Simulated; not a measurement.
# Zr4Cu2S8, a composed functional: a self-consistent calculation at fixed positions

Program: an electronic-structure code (development build), plane waves with its own PAW datasets. The cell matches entry 1539372 of the Crystallography Open Database, at 1.021 times its volume per atom.

## Input

Lengths are in Å, energies in eV and positions fractional. Keys for the starting density, mixing and convergence are left out.

```yaml
crystal:
  lattice:
    - [0.0, 5.225447, 5.225447]
    - [5.225447, 0.0, 5.225447]
    - [5.225447, 5.225447, 0.0]
  atoms:
    - { symbol: Zr, position: [0.625, 0.625, 0.625] }
    - { symbol: Zr, position: [0.125, 0.625, 0.625] }
    - { symbol: Zr, position: [0.625, 0.625, 0.125] }
    - { symbol: Zr, position: [0.625, 0.125, 0.625] }
    - { symbol: Cu, position: [0.0, 0.0, 0.0] }
    - { symbol: Cu, position: [0.25, 0.25, 0.25] }
    - { symbol: S, position: [0.375, 0.375, 0.375] }
    - { symbol: S, position: [0.375, 0.875, 0.875] }
    - { symbol: S, position: [0.375, 0.375, 0.875] }
    - { symbol: S, position: [0.875, 0.375, 0.875] }
    - { symbol: S, position: [0.875, 0.375, 0.375] }
    - { symbol: S, position: [0.875, 0.875, 0.875] }
    - { symbol: S, position: [0.375, 0.875, 0.375] }
    - { symbol: S, position: [0.875, 0.875, 0.375] }
kpoints:
  mp_grid: { grid: [3, 3, 3], shift: [0.0, 0.0, 0.0] }
magnetization:
  spin_polarized: false
scf:
  occupations: { method: fermi_dirac }
  lower_state_search: "off"
hamiltonian:
  pseudopotentials: { kind: paw }
  xc: { exchange: { pbe: 0.12, b88: 0.88 }, correlation: lda }
basis:
  ecutwfc: 420
```

## Result

- Free energy: -37687.8572 eV per cell, -2691.9898 eV per atom (its zero depends on the PAW datasets)
- Energy extrapolated to zero smearing: -37687.7686 eV per cell
- Valence electrons: 134
- k-points at the start of the run: 4
- Spin: not polarised

Electrons near each atom are the smooth valence density's integral over a sphere (radii in Å: Zr 1.40, Cu 1.40, S 1.32). The spheres may overlap, only waves up to 11 Å⁻¹ are summed, and the values aren't ionic charges.

| Atom | Electrons |
|---|---|
| Zr 1 | 10.01 |
| Zr 2 | 10.01 |
| Zr 3 | 10.01 |
| Zr 4 | 10.01 |
| Cu 5 | 18.77 |
| Cu 6 | 18.77 |
| S 7 | 5.55 |
| S 8 | 5.55 |
| S 9 | 5.55 |
| S 10 | 5.55 |
| S 11 | 5.55 |
| S 12 | 5.55 |
| S 13 | 5.55 |
| S 14 | 5.55 |

Long-wave Fourier components of the smooth valence density, as its integral over the cell times exp(-iG·r), in electrons:

| h k l | d, Å | Re | Im |
|---|---|---|---|
| 0 0 1 | 6.034 | 3.91 | -3.91 |
| 0 1 0 | 6.034 | 3.91 | -3.91 |
| 1 0 0 | 6.034 | 3.91 | -3.91 |
| 1 1 1 | 6.034 | 3.91 | 3.91 |
| 0 1 -1 | 3.695 | 31.5 | 0.00 |
| 1 0 -1 | 3.695 | 31.5 | 0.00 |
| 1 1 2 | 3.695 | 31.5 | 0.00 |
| 1 2 1 | 3.695 | 31.5 | 0.00 |
| 1 -1 0 | 3.695 | 31.5 | 0.00 |
| 2 1 1 | 3.695 | 31.5 | 0.00 |
| 0 1 2 | 3.151 | 23.6 | 23.6 |
| 0 2 1 | 3.151 | 23.6 | 23.6 |
| 1 0 2 | 3.151 | 23.6 | 23.6 |
| 1 -1 1 | 3.151 | 23.6 | -23.6 |

This state isn't known to be the ground state.
